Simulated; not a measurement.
# Pd4As8, r2SCAN: a self-consistent calculation at fixed positions

Program: an electronic-structure code (development build), plane waves with its own PAW datasets. The cell matches entry 1011348 of the Crystallography Open Database, at 0.976 times its volume per atom.

## Input

Lengths are in Å, energies in eV and positions fractional. Keys for the starting density, mixing and convergence are left out.

```yaml
crystal:
  lattice:
    - [5.93456865, 0.0, 0.0]
    - [0.0, 5.93456865, 0.0]
    - [0.0, 0.0, 5.93456865]
  atoms:
    - { symbol: Pd, position: [0.0, 0.0, 0.0] }
    - { symbol: Pd, position: [0.5, 0.0, 0.5] }
    - { symbol: Pd, position: [0.5, 0.5, 0.0] }
    - { symbol: Pd, position: [0.0, 0.5, 0.5] }
    - { symbol: As, position: [0.38, 0.38, 0.38] }
    - { symbol: As, position: [0.12, 0.62, 0.88] }
    - { symbol: As, position: [0.88, 0.12, 0.62] }
    - { symbol: As, position: [0.62, 0.88, 0.12] }
    - { symbol: As, position: [0.62, 0.62, 0.62] }
    - { symbol: As, position: [0.88, 0.38, 0.12] }
    - { symbol: As, position: [0.12, 0.88, 0.38] }
    - { symbol: As, position: [0.38, 0.12, 0.88] }
kpoints:
  mp_grid: { grid: [3, 3, 3], shift: [0.5, 0.5, 0.5] }
magnetization:
  spin_polarized: false
scf:
  occupations: { method: fermi_dirac }
  lower_state_search: "off"
hamiltonian:
  pseudopotentials: { kind: paw }
  xc: r2scan
basis:
  ecutwfc: 500
```

## Result

- Free energy: -66863.6091 eV per cell, -5571.9674 eV per atom (its zero depends on the PAW datasets)
- Energy extrapolated to zero smearing: -66863.5871 eV per cell
- Valence electrons: 192
- k-points at the start of the run: 4
- Spin: not polarised

Electrons near each atom are the smooth valence density's integral over a sphere (radii in Å: Pd 1.40, As 1.40). The spheres may overlap, only waves up to 11 Å⁻¹ are summed, and the values aren't ionic charges.

| Atom | Electrons |
|---|---|
| Pd 1 | 17.69 |
| Pd 2 | 17.69 |
| Pd 3 | 17.69 |
| Pd 4 | 17.69 |
| As 5 | 14.21 |
| As 6 | 14.21 |
| As 7 | 14.21 |
| As 8 | 14.21 |
| As 9 | 14.21 |
| As 10 | 14.21 |
| As 11 | 14.21 |
| As 12 | 14.21 |

Long-wave Fourier components of the smooth valence density, as its integral over the cell times exp(-iG·r), in electrons:

| h k l | d, Å | Re | Im |
|---|---|---|---|
| 1 1 1 | 3.426 | 17.4 | 0.00 |
| 1 1 -1 | 3.426 | 17.4 | 0.00 |
| 1 -1 1 | 3.426 | 17.4 | 0.00 |
| 1 -1 -1 | 3.426 | 17.4 | 0.00 |
| 0 0 2 | 2.967 | 51.2 | 0.00 |
| 0 2 0 | 2.967 | 51.2 | 0.00 |
| 2 0 0 | 2.967 | 51.2 | 0.00 |
| 0 2 1 | 2.654 | 50.2 | 0.00 |
| 0 2 -1 | 2.654 | -50.2 | 0.00 |
| 1 0 2 | 2.654 | 50.2 | 0.00 |
| 1 0 -2 | 2.654 | -50.2 | 0.00 |
| 2 1 0 | 2.654 | 50.2 | 0.00 |
| 2 -1 0 | 2.654 | -50.2 | 0.00 |
| 1 1 2 | 2.423 | -34.1 | 0.00 |

This state isn't known to be the ground state.
